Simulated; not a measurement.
# PtSe2, r2SCAN: a self-consistent calculation at fixed positions

Program: an electronic-structure code (development build), plane waves with its own PAW datasets. The cell is a known structure type with other elements put in, then strained and with its atoms displaced. It was generated, and needn't be a real material.

## Input

Lengths are in Å, energies in eV and positions fractional. Keys for the starting density, mixing and convergence are left out.

```yaml
crystal:
  lattice:
    - [1.890657, 3.321242, 0.01746]
    - [-1.939652, 3.34953, 0.040466]
    - [-0.029842, 0.043382, 5.010572]
  atoms:
    - { symbol: Pt, position: [0.048395, 0.963595, 0.006451] }
    - { symbol: Se, position: [0.355288, 0.329782, 0.23559] }
    - { symbol: Se, position: [0.652186, 0.649588, 0.750969] }
kpoints:
  mp_grid: { grid: [5, 5, 4], shift: [0.0, 0.5, 0.5] }
magnetization:
  spin_polarized: false
scf:
  occupations: { method: methfessel_paxton, width: 0.0102 }
  lower_state_search: "off"
hamiltonian:
  pseudopotentials: { kind: paw }
  xc: r2scan
basis:
  ecutwfc: 500
```

## Result

- Free energy: -23494.0298 eV per cell, -7831.3433 eV per atom (its zero depends on the PAW datasets)
- Energy extrapolated to zero smearing: -23494.0298 eV per cell
- Valence electrons: 50
- k-points at the start of the run: 50
- Spin: not polarised

Electrons near each atom are the smooth valence density's integral over a sphere (radii in Å: Pt 1.40, Se 1.40). The spheres may overlap, only waves up to 11 Å⁻¹ are summed, and the values aren't ionic charges.

| Atom | Electrons |
|---|---|
| Pt 1 | 17.18 |
| Se 2 | 15.11 |
| Se 3 | 15.05 |

Long-wave Fourier components of the smooth valence density, as its integral over the cell times exp(-iG·r), in electrons:

| h k l | d, Å | Re | Im |
|---|---|---|---|
| 0 0 1 | 5.010 | 16.0 | -0.53 |
| 0 1 0 | 3.342 | -0.80 | 1.89 |
| 1 1 0 | 3.335 | 3.53 | -1.22 |
| 1 0 0 | 3.300 | -2.46 | -3.19 |
| 0 1 1 | 2.805 | -7.97 | -0.01 |
| 1 1 1 | 2.798 | 28.9 | 0.39 |
| 1 0 -1 | 2.758 | 25.4 | -3.64 |
| 0 1 -1 | 2.756 | 26.3 | 3.05 |
| 1 1 -1 | 2.754 | -9.50 | -0.34 |
| 1 0 1 | 2.754 | -7.68 | -3.70 |
| 0 0 2 | 2.505 | -9.96 | -2.31 |
| 0 1 2 | 2.023 | 13.5 | 2.01 |
| 1 1 2 | 2.020 | 13.3 | -0.16 |
| 1 0 -2 | 1.997 | 16.4 | -2.57 |

This state isn't known to be the ground state.
